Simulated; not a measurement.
# In4Ag8Tm4, PBE: a self-consistent calculation at fixed positions

Program: an electronic-structure code (development build), plane waves with its own PAW datasets. The cell is a slab in vacuum. It was generated, and needn't be a real material.

## Input

Lengths are in Å, energies in eV and positions fractional. Keys for the starting density, mixing and convergence are left out.

```yaml
crystal:
  lattice:
    - [4.865795, 0.0, 0.0]
    - [2.35831, -4.306686, 0.0]
    - [0.0, 0.0, 23.793978]
  atoms:
    - { symbol: In, position: [0.102328, 0.969875, 0.022758] }
    - { symbol: In, position: [0.32708, 0.433891, 0.197788] }
    - { symbol: In, position: [0.710296, 0.733291, 0.357634] }
    - { symbol: In, position: [0.116305, 0.018796, 0.526339] }
    - { symbol: Ag, position: [0.408677, 0.359397, 0.053533] }
    - { symbol: Ag, position: [0.757938, 0.702576, 0.224274] }
    - { symbol: Ag, position: [0.036867, 0.081282, 0.403227] }
    - { symbol: Ag, position: [0.43853, 0.385154, 0.570988] }
    - { symbol: Ag, position: [0.080858, 0.994642, 0.14011] }
    - { symbol: Ag, position: [0.412155, 0.414936, 0.312515] }
    - { symbol: Ag, position: [0.717775, 0.6667, 0.474906] }
    - { symbol: Ag, position: [0.060154, 0.083542, 0.653839] }
    - { symbol: Tm, position: [0.703019, 0.708328, 0.097204] }
    - { symbol: Tm, position: [0.948587, 0.110605, 0.269796] }
    - { symbol: Tm, position: [0.368325, 0.434795, 0.440421] }
    - { symbol: Tm, position: [0.746958, 0.748965, 0.602444] }
kpoints:
  mp_grid: { grid: [4, 4, 1], shift: [0.0, 0.0, 0.0] }
magnetization:
  spin_polarized: false
scf:
  occupations: { method: fermi_dirac }
  lower_state_search: "off"
hamiltonian:
  pseudopotentials: { kind: paw }
  xc: pbe
basis:
  ecutwfc: 420
```

## Result

- Free energy: -134761.5690 eV per cell, -8422.5981 eV per atom (its zero depends on the PAW datasets)
- Energy extrapolated to zero smearing: -134760.7322 eV per cell
- Valence electrons: 296
- k-points at the start of the run: 10
- Spin: not polarised

Electrons near each atom are the smooth valence density's integral over a sphere (radii in Å: In 1.40, Ag 1.40, Tm 1.40). The spheres may overlap, only waves up to 11 Å⁻¹ are summed, and the values aren't ionic charges.

| Atom | Electrons |
|---|---|
| In 1 | 11.44 |
| In 2 | 11.59 |
| In 3 | 11.49 |
| In 4 | 11.50 |
| Ag 5 | 18.08 |
| Ag 6 | 18.22 |
| Ag 7 | 18.12 |
| Ag 8 | 18.10 |
| Ag 9 | 18.14 |
| Ag 10 | 18.21 |
| Ag 11 | 18.22 |
| Ag 12 | 17.98 |
| Tm 13 | 20.91 |
| Tm 14 | 21.03 |
| Tm 15 | 21.00 |
| Tm 16 | 20.89 |

Long-wave Fourier components of the smooth valence density, as the integral over the cell of the density times exp(-iG·r), in electrons:

| h k l | d, Å | Re | Im |
|---|---|---|---|
| 0 0 1 | 23.794 | -63.7 | -99.2 |
| 0 0 2 | 11.897 | 29.2 | -55.6 |
| 0 0 3 | 7.931 | 5.40 | -2.75 |
| 0 0 4 | 5.949 | -16.5 | -21.5 |
| 0 0 5 | 4.759 | 10.6 | -47.4 |
| 0 1 0 | 4.307 | -3.20 | 6.96 |
| 1 0 0 | 4.268 | 7.29 | 8.61 |
| 0 1 1 | 4.238 | 13.4 | 16.5 |
| 0 1 -1 | 4.238 | 11.0 | -6.76 |
| 1 1 0 | 4.205 | 19.6 | -5.35 |
| 1 0 1 | 4.201 | 9.00 | -7.82 |
| 1 0 -1 | 4.201 | -3.23 | -5.77 |
| 1 1 1 | 4.141 | 4.14 | -9.83 |
| 1 1 -1 | 4.141 | -8.39 | 14.1 |

This state isn't known to be the ground state. Spin polarisation was switched off, and a magnetic state may lie much lower.
